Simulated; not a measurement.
# Cd6F10, r2SCAN: a self-consistent calculation at fixed positions

Program: an electronic-structure code (development build), plane waves with its own PAW datasets. The cell is a known structure type with other elements put in, at an estimated volume. It was generated, and needn't be a real material.

## Input

Lengths are in Å, energies in eV and positions fractional. Keys for the starting density, mixing and convergence are left out.

```yaml
crystal:
  lattice:
    - [0.0, 7.196022, 0.0]
    - [7.196022, 0.0, 0.0]
    - [3.598011, 3.598011, -6.852194]
  atoms:
    - { symbol: Cd, position: [0.25, 0.25, 0.5] }
    - { symbol: Cd, position: [0.75, 0.75, 0.5] }
    - { symbol: F, position: [0.0, 0.0, 0.0] }
    - { symbol: F, position: [0.5, 0.5, 0.0] }
    - { symbol: F, position: [0.8161, 0.3161, 0.7056] }
    - { symbol: F, position: [0.3161, 0.4783, 0.7056] }
    - { symbol: F, position: [0.4783, 0.9783, 0.7056] }
    - { symbol: F, position: [0.9783, 0.8161, 0.7056] }
    - { symbol: F, position: [0.6839, 0.5217, 0.2944] }
    - { symbol: F, position: [0.1839, 0.6839, 0.2944] }
    - { symbol: F, position: [0.0217, 0.1839, 0.2944] }
    - { symbol: F, position: [0.5217, 0.0217, 0.2944] }
    - { symbol: Cd, position: [0.879, 0.379, 0.0] }
    - { symbol: Cd, position: [0.379, 0.121, 0.0] }
    - { symbol: Cd, position: [0.121, 0.621, 0.0] }
    - { symbol: Cd, position: [0.621, 0.879, 0.0] }
kpoints:
  mp_grid: { grid: [3, 3, 3], shift: [0.0, 0.0, 0.0] }
magnetization:
  spin_polarized: false
scf:
  occupations: { method: methfessel_paxton, width: 0.2636 }
  lower_state_search: "off"
hamiltonian:
  pseudopotentials: { kind: paw }
  xc: r2scan
basis:
  ecutwfc: 500
```

## Result

- Free energy: -57697.3715 eV per cell, -3606.0857 eV per atom (its zero depends on the PAW datasets)
- Energy extrapolated to zero smearing: -57697.3608 eV per cell
- Valence electrons: 190
- k-points at the start of the run: 6
- Spin: not polarised

Electrons near each atom are the smooth valence density's integral over a sphere (radii in Å: Cd 1.40, F 0.96). The spheres may overlap, only waves up to 11 Å⁻¹ are summed, and the values aren't ionic charges.

| Atom | Electrons |
|---|---|
| Cd 1 | 18.04 |
| Cd 2 | 18.04 |
| F 3 | 6.60 |
| F 4 | 6.60 |
| F 5 | 6.58 |
| F 6 | 6.58 |
| F 7 | 6.58 |
| F 8 | 6.58 |
| F 9 | 6.58 |
| F 10 | 6.58 |
| F 11 | 6.58 |
| F 12 | 6.58 |
| Cd 13 | 18.35 |
| Cd 14 | 18.35 |
| Cd 15 | 18.35 |
| Cd 16 | 18.35 |

Long-wave Fourier components of the smooth valence density, as its integral over the cell times exp(-iG·r), in electrons:

| h k l | d, Å | Re | Im |
|---|---|---|---|
| 0 0 1 | 6.852 | 34.8 | 0.00 |
| 1 1 1 | 5.088 | -1.63 | 0.00 |
| 1 -1 0 | 5.088 | -1.63 | 0.00 |
| 1 1 0 | 4.085 | -48.2 | 0.00 |
| 1 1 2 | 4.085 | -48.2 | 0.00 |
| 1 -1 1 | 4.085 | -48.2 | 0.00 |
| 1 -1 -1 | 4.085 | -48.2 | 0.00 |
| 0 2 1 | 3.598 | 19.7 | 0.00 |
| 2 0 1 | 3.598 | 19.7 | 0.00 |
| 0 0 2 | 3.426 | 58.5 | 0.00 |
| 0 2 0 | 3.186 | -6.61 | 0.00 |
| 0 2 2 | 3.186 | -6.61 | 0.00 |
| 2 0 0 | 3.186 | -6.61 | 0.00 |
| 2 0 2 | 3.186 | -6.61 | 0.00 |

This state isn't known to be the ground state.
